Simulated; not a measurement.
# Os3B6Ta2, r2SCAN: a self-consistent calculation at fixed positions

Program: an electronic-structure code (development build), plane waves with its own PAW datasets. The cell is disordered. It was generated, and needn't be a real material.

## Input

Lengths are in Å, energies in eV and positions fractional. Keys for the starting density, mixing and convergence are left out.

```yaml
crystal:
  lattice:
    - [5.646384, 0.103896, -0.403273]
    - [0.358856, 5.388313, -0.947841]
    - [-0.097753, -0.382468, 3.914064]
  atoms:
    - { symbol: Os, position: [0.206727, 0.695598, 0.580863] }
    - { symbol: Os, position: [0.733207, 0.742947, 0.594568] }
    - { symbol: B, position: [0.838819, 0.894077, 0.136381] }
    - { symbol: B, position: [0.968112, 0.015167, 0.570098] }
    - { symbol: B, position: [0.503166, 0.262469, 0.192448] }
    - { symbol: B, position: [0.674271, 0.341816, 0.59737] }
    - { symbol: B, position: [0.891498, 0.218533, 0.293683] }
    - { symbol: B, position: [0.743854, 0.131233, 0.867799] }
    - { symbol: Ta, position: [0.343264, 0.14694, 0.626257] }
    - { symbol: Ta, position: [0.989825, 0.478029, 0.976626] }
    - { symbol: Os, position: [0.506702, 0.596752, 0.024206] }
kpoints:
  mp_grid: { grid: [3, 4, 5], shift: [0.0, 0.5, 0.5] }
magnetization:
  spin_polarized: false
scf:
  occupations: { method: fermi_dirac }
  lower_state_search: "off"
hamiltonian:
  pseudopotentials: { kind: paw }
  xc: r2scan
basis:
  ecutwfc: 500
```

## Result

- Free energy: -55016.7914 eV per cell, -5001.5265 eV per atom (its zero depends on the PAW datasets)
- Energy extrapolated to zero smearing: -55016.7267 eV per cell
- Valence electrons: 92
- k-points at the start of the run: 30
- Spin: not polarised

Electrons near each atom are the smooth valence density's integral over a sphere (radii in Å: Os 1.40, B 1.15, Ta 1.40). The spheres may overlap, only waves up to 11 Å⁻¹ are summed, and the values aren't ionic charges.

| Atom | Electrons |
|---|---|
| Os 1 | 15.32 |
| Os 2 | 15.71 |
| B 3 | 3.33 |
| B 4 | 3.64 |
| B 5 | 3.26 |
| B 6 | 3.72 |
| B 7 | 3.44 |
| B 8 | 3.68 |
| Ta 9 | 11.58 |
| Ta 10 | 11.77 |
| Os 11 | 15.53 |

Long-wave Fourier components of the smooth valence density, as its integral over the cell times exp(-iG·r), in electrons:

| h k l | d, Å | Re | Im |
|---|---|---|---|
| 1 0 0 | 5.620 | -4.69 | 1.48 |
| 0 1 0 | 5.267 | -15.0 | 16.4 |
| 1 1 0 | 3.990 | -3.20 | -0.27 |
| 0 0 1 | 3.778 | -6.06 | 15.4 |
| 1 -1 0 | 3.711 | 4.10 | 0.64 |
| 0 1 -1 | 3.541 | -9.55 | -8.60 |
| 1 0 -1 | 3.250 | -5.70 | 5.21 |
| 1 1 -1 | 3.171 | 5.80 | -0.61 |
| 1 0 1 | 3.032 | 0.66 | 5.30 |
| 1 -1 1 | 2.847 | 4.13 | 7.98 |
| 2 0 0 | 2.810 | -3.21 | 1.16 |
| 0 1 1 | 2.748 | -16.5 | -4.73 |
| 0 2 0 | 2.633 | -8.71 | -16.3 |
| 2 1 0 | 2.557 | -0.68 | -2.81 |

This state isn't known to be the ground state.
